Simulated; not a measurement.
# NaYO2, HSE06: a self-consistent calculation at fixed positions

Program: an electronic-structure code (development build), plane waves with its own PAW datasets. The cell is a known structure type with other elements put in, at an estimated volume. It was generated, and needn't be a real material.

## Input

Lengths are in Å, energies in eV and positions fractional. Keys for the starting density, mixing and convergence are left out.

```yaml
crystal:
  lattice:
    - [1.692303, 2.931151, 0.0]
    - [-1.692303, 2.931151, 0.0]
    - [-1.692303, 0.977047, 5.532163]
  atoms:
    - { symbol: Na, position: [0.5, 0.0, 0.5] }
    - { symbol: "Y", position: [0.0, 0.0, 0.0] }
    - { symbol: O, position: [0.264, 0.472, 0.792] }
    - { symbol: O, position: [0.736, 0.528, 0.208] }
kpoints:
  mp_grid: { grid: [4, 4, 2], shift: [0, 0, 0] }
magnetization:
  spin_polarized: false
scf:
  occupations: { method: fermi_dirac, width: 0.1421 }
hamiltonian:
  pseudopotentials: { kind: paw }
  xc: hse06
basis:
  ecutwfc: 420
```

## Result

The hybrid ran on the mesh above. Its free energy and density were then corrected to a 6×6×3 mesh, by adding the change that a PBE run showed between the two meshes.

- Free energy: -6478.5344 eV per cell, -1619.6336 eV per atom (its zero depends on the PAW datasets)
- Valence electrons: 32
- k-points at the start of the run: 14
- Spin: not polarised

Electrons near each atom are the smooth valence density's integral over a sphere (radii in Å: Na 1.40, Y 1.40, O 0.95). The spheres may overlap, only waves up to 11 Å⁻¹ are summed, and the values aren't ionic charges.

| Atom | Electrons |
|---|---|
| Na 1 | 8.34 |
| Y 2 | 9.12 |
| O 3 | 5.74 |
| O 4 | 5.74 |

Long-wave Fourier components of the smooth valence density, as the integral over the cell of the density times exp(-iG·r), in electrons:

| h k l | d, Å | Re | Im |
|---|---|---|---|
| 0 0 1 | 5.532 | 3.41 | 0.00 |
| 1 0 0 | 2.886 | -2.34 | 0.00 |
| 1 1 0 | 2.886 | -2.34 | 0.00 |
| 0 1 1 | 2.886 | -2.34 | 0.00 |
| 0 0 2 | 2.766 | 3.79 | 0.00 |
| 1 0 -1 | 2.764 | 2.66 | 0.00 |
| 0 1 0 | 2.764 | 2.66 | 0.00 |
| 1 1 1 | 2.764 | 2.66 | 0.00 |
| 1 1 -1 | 2.394 | 17.2 | 0.00 |
| 0 1 2 | 2.394 | 17.2 | 0.00 |
| 1 0 1 | 2.394 | 17.2 | 0.00 |
| 0 1 -1 | 2.197 | -5.21 | 0.00 |
| 1 0 -2 | 2.197 | -5.21 | 0.00 |
| 1 1 2 | 2.197 | -5.21 | 0.00 |

This state isn't known to be the ground state.
